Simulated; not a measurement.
# YV, PBE +U with spin-orbit coupling: a self-consistent calculation at fixed positions

Program: an electronic-structure code (development build), plane waves with its own PAW datasets. The cell is a known structure type with other elements put in, then strained and with its atoms displaced. It was generated, and needn't be a real material.

## Input

Lengths are in Å, energies in eV and positions fractional. Keys for the starting density, mixing and convergence are left out.

```yaml
crystal:
  lattice:
    - [3.741367, -0.04094, 0.026995]
    - [-0.04094, 3.722866, 0.004995]
    - [0.026995, 0.004995, 3.699344]
  atoms:
    - { symbol: "Y", position: [0.495678, 0.412148, 0.488732] }
    - { symbol: V, position: [0.916654, 0.038528, 0.023667], spin: 2, spin_axis: [0.0073, 0.00135, 0.99997] }
kpoints:
  mp_grid: { grid: [5, 5, 5], shift: [0.0, 0.5, 0.0] }
magnetization:
  noncollinear: true
  spin_orbit: true
scf:
  occupations: { method: fermi_dirac }
hamiltonian:
  pseudopotentials: { kind: paw_fr }
  xc: pbe
  hubbard:
    projectors: all-electron-ortho-atomic
    sites: [{ species: V, l: d, u_eff: 1.45 }]
basis:
  ecutwfc: 420
```

## Result

- Free energy: -6759.5407 eV per cell, -3379.7704 eV per atom (its zero depends on the PAW datasets)
- Energy extrapolated to zero smearing: -6759.5125 eV per cell
- Valence electrons: 24
- k-points at the start of the run: 125
- Spin: spinor wavefunctions
- Total spin moment of the cell: about (0.0, 0.0, 3.9) μB

Electrons near each atom are the smooth valence density's integral over a sphere (radii in Å: Y 1.40, V 1.40). The spheres may overlap, only waves up to 11 Å⁻¹ are summed, and the values aren't ionic charges. The spin moments are the program's own, under a smooth weight round each atom that overlaps its neighbours', so an atom can show some of a neighbour's spin and they needn't add up to the total.

| Atom | Electrons | Spin moment (x, y, z), μB |
|---|---|---|
| Y 1 | 8.93 | 0.00, 0.00, 0.20 |
| V 2 | 11.88 | 0.02, 0.00, 2.53 |

Eigenvalues of the Hubbard occupation matrices (spin and orbital together):

- V 2 3d: 0.03 0.03 0.04 0.08 0.12 0.46 0.46 0.86 0.87 0.88

Long-wave Fourier components of the smooth valence density, as its integral over the cell times exp(-iG·r), in electrons:

| h k l | d, Å | Re | Im |
|---|---|---|---|
| 1 0 0 | 3.740 | 1.76 | 4.64 |
| 0 1 0 | 3.722 | 3.74 | -5.74 |
| 0 0 1 | 3.699 | 2.97 | -1.88 |
| 1 -1 0 | 2.668 | 9.35 | 3.03 |
| 1 0 1 | 2.650 | 11.4 | 3.20 |
| 0 1 1 | 2.628 | 10.5 | -0.30 |
| 0 1 -1 | 2.620 | 11.4 | 1.34 |
| 1 0 -1 | 2.611 | 10.2 | 4.46 |
| 1 1 0 | 2.610 | 10.9 | 4.49 |
| 1 -1 1 | 2.172 | 2.10 | 5.11 |
| 1 -1 -1 | 2.155 | 1.04 | 6.77 |
| 1 1 1 | 2.145 | 3.55 | -1.17 |
| 1 1 -1 | 2.120 | 2.77 | 1.00 |
| 2 0 0 | 1.870 | 5.17 | 4.76 |

This state isn't known to be the ground state.
